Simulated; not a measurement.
# Rh2B2, a composed functional: a self-consistent calculation at fixed positions

Program: an electronic-structure code (development build), plane waves with its own PAW datasets. The system is an isolated atom, molecule or cluster in a periodic box.

## Input

Lengths are in Å, energies in eV and positions fractional. Keys for the starting density, mixing and convergence are left out.

```yaml
crystal:
  lattice:
    - [10.959301, 0.0, 0.0]
    - [0.0, 13.077764, 0.0]
    - [0.0, 0.0, 11.514932]
  atoms:
    - { symbol: Rh, position: [0.439797591, 0.474941211, 0.486090623], spin: 1 }
    - { symbol: B, position: [0.407838364, 0.341772762, 0.388158905] }
    - { symbol: B, position: [0.4714346, 0.594569343, 0.611841095] }
    - { symbol: Rh, position: [0.592161636, 0.658227238, 0.472841367], spin: 1 }
kpoints:
  mp_grid: { grid: [1, 1, 1], shift: [0.0, 0.0, 0.0] }
magnetization:
  spin_polarized: true
scf:
  occupations: { method: cold, width: 0.0867 }
hamiltonian:
  pseudopotentials: { kind: paw }
  xc: { exchange: r2scan, correlation: pbe }
basis:
  ecutwfc: 500
```

## Result

- Free energy: -13128.3666 eV per cell, -3282.0917 eV per atom (its zero depends on the PAW datasets)
- Energy extrapolated to zero smearing: -13128.3666 eV per cell
- Valence electrons: 40
- k-points at the start of the run: 1
- Spin: collinear
- Total spin moment of the cell: about 2.0 μB

Electrons near each atom are the smooth valence density's integral over a sphere (radii in Å: Rh 1.40, B 1.15). The spheres may overlap, only waves up to 11 Å⁻¹ are summed, and the values aren't ionic charges. The spin moments are the program's own, from other spheres that don't overlap.

| Atom | Electrons | Spin moment, μB |
|---|---|---|
| Rh 1 | 16.10 | -0.02 |
| B 2 | 2.13 | 0.11 |
| B 3 | 2.25 | 0.06 |
| Rh 4 | 15.83 | 0.96 |

Long-wave Fourier components of the smooth valence density, as its integral over the cell times exp(-iG·r), in electrons:

| h k l | d, Å | Re | Im |
|---|---|---|---|
| 0 1 0 | 13.078 | -29.4 | 10.4 |
| 0 0 1 | 11.515 | -36.8 | -4.13 |
| 1 0 0 | 10.959 | -34.0 | 0.77 |
| 0 1 1 | 8.642 | 26.7 | -7.71 |
| 0 1 -1 | 8.642 | 27.6 | -12.4 |
| 1 1 0 | 8.400 | 16.3 | -6.16 |
| 1 -1 0 | 8.400 | 34.4 | 10.7 |
| 1 0 1 | 7.939 | 31.6 | 2.05 |
| 1 0 -1 | 7.939 | 31.0 | -4.40 |
| 1 1 1 | 6.786 | -14.7 | 6.48 |
| 1 1 -1 | 6.786 | -15.5 | 5.89 |
| 1 -1 1 | 6.786 | -32.4 | -14.0 |
| 1 -1 -1 | 6.786 | -31.4 | -6.04 |
| 0 2 0 | 6.539 | 8.45 | -9.28 |

This state isn't known to be the ground state.
